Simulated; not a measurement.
# PtI2, r2SCANh: a self-consistent calculation at fixed positions

Program: an electronic-structure code (development build), plane waves with its own PAW datasets. The cell is a known structure type with other elements put in, then strained and with its atoms displaced. It was generated, and needn't be a real material.

## Input

Lengths are in Å, energies in eV and positions fractional. Keys for the starting density, mixing and convergence are left out.

```yaml
crystal:
  lattice:
    - [1.950049, 3.35491, 0.095426]
    - [-1.976152, 3.36998, -0.002381]
    - [0.164245, 0.090211, 6.658068]
  atoms:
    - { symbol: Pt, position: [0.005538, 0.037345, 0.983944] }
    - { symbol: I, position: [0.32825, 0.353877, 0.261626] }
    - { symbol: I, position: [0.738277, 0.613809, 0.738669] }
kpoints:
  mp_grid: { grid: [3, 3, 2], shift: [0, 0, 0] }
magnetization:
  spin_polarized: false
scf:
  occupations: { method: fermi_dirac }
hamiltonian:
  pseudopotentials: { kind: paw }
  xc: r2scanh
basis:
  ecutwfc: 500
```

## Result

The hybrid ran on the mesh above. Its free energy and density were then corrected to a 5×5×3 mesh, by adding the change that an r2SCAN run showed between the two meshes.

- Free energy: -27590.8376 eV per cell, -9196.9459 eV per atom (its zero depends on the PAW datasets)
- Valence electrons: 52
- k-points at the start of the run: 10
- Spin: not polarised

Electrons near each atom are the smooth valence density's integral over a sphere (radii in Å: Pt 1.40, I 1.40). The spheres may overlap, only waves up to 11 Å⁻¹ are summed, and the values aren't ionic charges.

| Atom | Electrons |
|---|---|
| Pt 1 | 16.87 |
| I 2 | 15.03 |
| I 3 | 15.08 |

Long-wave Fourier components of the smooth valence density, as its integral over the cell times exp(-iG·r), in electrons:

| h k l | d, Å | Re | Im |
|---|---|---|---|
| 0 0 1 | 6.650 | 13.9 | 1.60 |
| 0 1 0 | 3.401 | -3.42 | -4.36 |
| 1 0 0 | 3.375 | 5.95 | 0.85 |
| 1 1 0 | 3.361 | 0.38 | -1.98 |
| 0 0 2 | 3.325 | -10.0 | 2.46 |
| 1 0 1 | 3.081 | -7.75 | 4.80 |
| 0 1 -1 | 3.064 | 26.3 | -2.07 |
| 1 1 1 | 3.034 | 28.9 | -3.79 |
| 0 1 1 | 2.993 | -2.78 | -2.84 |
| 1 1 -1 | 2.967 | -6.27 | -2.19 |
| 1 0 -1 | 2.943 | 29.5 | -5.44 |
| 1 0 2 | 2.439 | 15.2 | 0.06 |
| 0 1 -2 | 2.413 | 17.0 | -2.78 |
| 1 1 2 | 2.397 | 14.5 | -1.25 |

This state isn't known to be the ground state.
